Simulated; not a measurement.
# V7, PBE: a self-consistent calculation at fixed positions

Program: an electronic-structure code (development build), plane waves with its own PAW datasets. The system is an isolated atom, molecule or cluster in a periodic box.

## Input

Lengths are in Å, energies in eV and positions fractional. Keys for the starting density, mixing and convergence are left out.

```yaml
crystal:
  lattice:
    - [14.669255, 0.0, 0.0]
    - [0.0, 14.669255, 0.0]
    - [0.0, 0.0, 14.669255]
  atoms:
    - { symbol: V, position: [0.5, 0.5, 0.5] }
    - { symbol: V, position: [0.5, 0.378807894, 0.378807894] }
    - { symbol: V, position: [0.378807894, 0.378807894, 0.5] }
    - { symbol: V, position: [0.378807894, 0.5, 0.378807894] }
    - { symbol: V, position: [0.621192106, 0.621192106, 0.5] }
    - { symbol: V, position: [0.621192106, 0.5, 0.621192106] }
    - { symbol: V, position: [0.5, 0.621192106, 0.621192106] }
kpoints:
  mp_grid: { grid: [1, 1, 1], shift: [0.0, 0.0, 0.0] }
magnetization:
  spin_polarized: false
scf:
  occupations: { method: gaussian, width: 0.0195 }
  lower_state_search: "off"
hamiltonian:
  pseudopotentials: { kind: paw }
  xc: pbe
total_charge: 1
basis:
  ecutwfc: 420
```

## Result

- Free energy: -20361.1008 eV per cell, -2908.7287 eV per atom (its zero depends on the PAW datasets)
- Energy extrapolated to zero smearing: -20361.1008 eV per cell
- Valence electrons: 90
- k-points at the start of the run: 1
- Spin: not polarised

Electrons near each atom are the smooth valence density's integral over a sphere (radii in Å: V 1.40). The spheres may overlap, only waves up to 11 Å⁻¹ are summed, and the values aren't ionic charges.

| Atom | Electrons |
|---|---|
| V 1 | 12.34 |
| V 2 | 11.93 |
| V 3 | 11.93 |
| V 4 | 11.93 |
| V 5 | 11.93 |
| V 6 | 11.93 |
| V 7 | 11.93 |

Long-wave Fourier components of the smooth valence density, as its integral over the cell times exp(-iG·r), in electrons:

| h k l | d, Å | Re | Im |
|---|---|---|---|
| 0 0 1 | 14.669 | -74.4 | 0.00 |
| 0 1 0 | 14.669 | -74.4 | 0.00 |
| 1 0 0 | 14.669 | -74.4 | 0.00 |
| 0 1 1 | 10.373 | 49.6 | 0.00 |
| 0 1 -1 | 10.373 | 73.0 | 0.00 |
| 1 0 1 | 10.373 | 49.6 | 0.00 |
| 1 0 -1 | 10.373 | 73.0 | 0.00 |
| 1 1 0 | 10.373 | 49.6 | 0.00 |
| 1 -1 0 | 10.373 | 73.0 | 0.00 |
| 1 1 1 | 8.469 | -16.4 | 0.00 |
| 1 1 -1 | 8.469 | -61.8 | 0.00 |
| 1 -1 1 | 8.469 | -61.8 | 0.00 |
| 1 -1 -1 | 8.469 | -61.8 | 0.00 |
| 0 0 2 | 7.335 | 38.5 | 0.00 |

This state isn't known to be the ground state.
